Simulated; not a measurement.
# Si2NbAu2, a composed functional: a self-consistent calculation at fixed positions

Program: an electronic-structure code (development build), plane waves with its own PAW datasets. The cell is a known structure type with other elements put in, then strained and with its atoms displaced. It was generated, and needn't be a real material.

## Input

Lengths are in Å, energies in eV and positions fractional. Keys for the starting density, mixing and convergence are left out.

```yaml
crystal:
  lattice:
    - [-0.005147, 4.154059, 0.010804]
    - [4.197248, -0.005147, -0.012672]
    - [2.110838, 2.061847, -4.938709]
  atoms:
    - { symbol: Si, position: [0.402484, 0.390742, 0.21195] }
    - { symbol: Si, position: [0.616838, 0.612424, 0.775914] }
    - { symbol: Nb, position: [0.970745, 0.00753, 0.994602] }
    - { symbol: Au, position: [0.731367, 0.242496, 0.505721] }
    - { symbol: Au, position: [0.263357, 0.751475, 0.497273] }
kpoints:
  mp_grid: { grid: [3, 3, 3], shift: [0, 0, 0] }
magnetization:
  spin_polarized: false
scf:
  occupations: { method: fermi_dirac }
hamiltonian:
  pseudopotentials: { kind: paw }
  xc:
    exchange: pbe
    correlation: pbe
    exx: { coeff: 0.269, omega: 0.208 }
basis:
  ecutwfc: 420
```

## Result

The hybrid ran on the mesh above. Its free energy and density were then corrected to a 5×5×4 mesh, by adding the change that a PBE run showed between the two meshes.

- Free energy: -32130.6381 eV per cell, -6426.1276 eV per atom (its zero depends on the PAW datasets)
- Valence electrons: 59
- k-points at the start of the run: 14
- Spin: not polarised

Electrons near each atom are the smooth valence density's integral over a sphere (radii in Å: Si 1.40, Nb 1.40, Au 1.40). The spheres may overlap, only waves up to 11 Å⁻¹ are summed, and the values aren't ionic charges.

| Atom | Electrons |
|---|---|
| Si 1 | 3.74 |
| Si 2 | 3.82 |
| Nb 3 | 10.93 |
| Au 4 | 18.14 |
| Au 5 | 18.13 |

Long-wave Fourier components of the smooth valence density, as its integral over the cell times exp(-iG·r), in electrons:

| h k l | d, Å | Re | Im |
|---|---|---|---|
| 0 0 1 | 4.938 | -20.4 | 0.68 |
| 0 1 1 | 3.871 | 5.52 | -0.20 |
| 0 1 0 | 3.854 | 6.39 | -0.37 |
| 1 0 0 | 3.836 | 2.63 | 1.72 |
| 1 0 1 | 3.822 | 7.48 | 1.95 |
| 1 -1 0 | 2.956 | -14.7 | 1.49 |
| 1 1 1 | 2.949 | -14.5 | 0.46 |
| 0 1 2 | 2.598 | 5.49 | 0.14 |
| 1 0 -1 | 2.586 | 8.48 | 0.88 |
| 0 1 -1 | 2.583 | 4.82 | -0.51 |
| 1 0 2 | 2.574 | 4.81 | 1.41 |
| 1 -1 -1 | 2.545 | 25.3 | 1.20 |
| 1 1 2 | 2.532 | 25.1 | 1.44 |
| 1 1 0 | 2.531 | 25.1 | 1.43 |

This state isn't known to be the ground state.
